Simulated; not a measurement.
# O8B4Ni2, r2SCAN: a self-consistent calculation at fixed positions

Program: an electronic-structure code (development build), plane waves with its own PAW datasets. The cell is disordered. It was generated, and needn't be a real material.

## Input

Lengths are in Å, energies in eV and positions fractional. Keys for the starting density, mixing and convergence are left out.

```yaml
crystal:
  lattice:
    - [5.223067, 0.497078, 0.496294]
    - [1.131172, 4.888663, 0.754232]
    - [0.469133, -0.359112, 4.870932]
  atoms:
    - { symbol: O, position: [0.497198, 0.214825, 0.645419] }
    - { symbol: O, position: [0.905236, 0.797371, 0.012736] }
    - { symbol: O, position: [0.909014, 0.374707, 0.974302] }
    - { symbol: O, position: [0.030635, 0.216833, 0.294515] }
    - { symbol: B, position: [0.011815, 0.838148, 0.364795] }
    - { symbol: B, position: [0.982008, 0.468826, 0.58197] }
    - { symbol: B, position: [0.869359, 0.107049, 0.69588] }
    - { symbol: B, position: [0.571605, 0.618765, 0.65933] }
    - { symbol: Ni, position: [0.309867, 0.443717, 0.043522] }
    - { symbol: Ni, position: [0.249994, 0.977639, 0.917758] }
    - { symbol: O, position: [0.352054, 0.054861, 0.422305] }
    - { symbol: O, position: [0.614924, 0.672282, 0.047107] }
    - { symbol: O, position: [0.318413, 0.538262, 0.475634] }
    - { symbol: O, position: [0.66934, 0.394474, 0.316438] }
kpoints:
  mp_grid: { grid: [4, 4, 4], shift: [0.0, 0.0, 0.5] }
magnetization:
  spin_polarized: false
scf:
  occupations: { method: fermi_dirac, width: 0.0201 }
  lower_state_search: "off"
hamiltonian:
  pseudopotentials: { kind: paw }
  xc: r2scan
basis:
  ecutwfc: 500
```

## Result

- Free energy: -16825.1273 eV per cell, -1201.7948 eV per atom (its zero depends on the PAW datasets)
- Energy extrapolated to zero smearing: -16825.1215 eV per cell
- Valence electrons: 96
- k-points at the start of the run: 32
- Spin: not polarised

Electrons near each atom are the smooth valence density's integral over a sphere (radii in Å: O 0.95, B 1.15, Ni 1.38). The spheres may overlap, only waves up to 11 Å⁻¹ are summed, and the values aren't ionic charges.

| Atom | Electrons |
|---|---|
| O 1 | 5.48 |
| O 2 | 5.45 |
| O 3 | 5.50 |
| O 4 | 5.53 |
| B 5 | 2.33 |
| B 6 | 2.49 |
| B 7 | 2.34 |
| B 8 | 2.31 |
| Ni 9 | 17.33 |
| Ni 10 | 17.51 |
| O 11 | 5.41 |
| O 12 | 5.43 |
| O 13 | 5.56 |
| O 14 | 5.45 |

Long-wave Fourier components of the smooth valence density, as its integral over the cell times exp(-iG·r), in electrons:

| h k l | d, Å | Re | Im |
|---|---|---|---|
| 1 0 0 | 4.919 | -5.42 | -24.5 |
| 0 0 1 | 4.821 | 23.0 | -3.34 |
| 0 1 0 | 4.793 | -6.54 | -9.73 |
| 1 1 0 | 4.147 | 2.94 | -6.16 |
| 1 0 1 | 3.754 | 7.41 | -14.4 |
| 0 1 1 | 3.473 | -5.67 | 18.1 |
| 1 1 1 | 3.447 | 0.60 | -6.38 |
| 0 1 -1 | 3.329 | 0.65 | -4.62 |
| 1 0 -1 | 3.199 | 1.14 | -9.89 |
| 1 -1 0 | 2.994 | 10.5 | -7.50 |
| 1 1 -1 | 2.908 | -3.80 | -2.60 |
| 1 -1 1 | 2.627 | 19.0 | -5.49 |
| 2 1 0 | 2.537 | 2.83 | -7.12 |
| 1 2 0 | 2.484 | -3.88 | -21.2 |

This state isn't known to be the ground state.
